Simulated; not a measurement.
# Pb3La, r2SCAN: a self-consistent calculation at fixed positions

Program: an electronic-structure code (development build), plane waves with its own PAW datasets. The cell matches entry 1538830 of the Crystallography Open Database, at 1.013 times its volume per atom.

## Input

Lengths are in Å, energies in eV and positions fractional. Keys for the starting density, mixing and convergence are left out.

```yaml
crystal:
  lattice:
    - [4.926997, 0.0, 0.0]
    - [0.0, 4.926997, 0.0]
    - [0.0, 0.0, 4.926997]
  atoms:
    - { symbol: Pb, position: [0.0, 0.5, 0.5] }
    - { symbol: Pb, position: [0.5, 0.0, 0.5] }
    - { symbol: Pb, position: [0.5, 0.5, 0.0] }
    - { symbol: La, position: [0.0, 0.0, 0.0] }
kpoints:
  mp_grid: { grid: [4, 4, 4], shift: [0.5, 0.5, 0.5] }
magnetization:
  spin_polarized: false
scf:
  occupations: { method: fermi_dirac }
  lower_state_search: "off"
hamiltonian:
  pseudopotentials: { kind: paw }
  xc: r2scan
basis:
  ecutwfc: 500
```

## Result

- Free energy: -42029.5534 eV per cell, -10507.3884 eV per atom (its zero depends on the PAW datasets)
- Energy extrapolated to zero smearing: -42029.5185 eV per cell
- Valence electrons: 53
- k-points at the start of the run: 4
- Spin: not polarised

Electrons near each atom are the smooth valence density's integral over a sphere (radii in Å: Pb 1.40, La 1.40). The spheres may overlap, only waves up to 11 Å⁻¹ are summed, and the values aren't ionic charges.

| Atom | Electrons |
|---|---|
| Pb 1 | 12.06 |
| Pb 2 | 12.06 |
| Pb 3 | 12.06 |
| La 4 | 8.18 |

Long-wave Fourier components of the smooth valence density, as its integral over the cell times exp(-iG·r), in electrons:

| h k l | d, Å | Re | Im |
|---|---|---|---|
| 0 0 1 | 4.927 | -3.63 | 0.00 |
| 0 1 0 | 4.927 | -3.63 | 0.00 |
| 1 0 0 | 4.927 | -3.63 | 0.00 |
| 0 1 1 | 3.484 | -3.75 | 0.00 |
| 0 1 -1 | 3.484 | -3.75 | 0.00 |
| 1 0 1 | 3.484 | -3.75 | 0.00 |
| 1 0 -1 | 3.484 | -3.75 | 0.00 |
| 1 1 0 | 3.484 | -3.75 | 0.00 |
| 1 -1 0 | 3.484 | -3.75 | 0.00 |
| 1 1 1 | 2.845 | 24.7 | 0.00 |
| 1 1 -1 | 2.845 | 24.7 | 0.00 |
| 1 -1 1 | 2.845 | 24.7 | 0.00 |
| 1 -1 -1 | 2.845 | 24.7 | 0.00 |
| 0 0 2 | 2.463 | 20.3 | 0.00 |

This state isn't known to be the ground state.
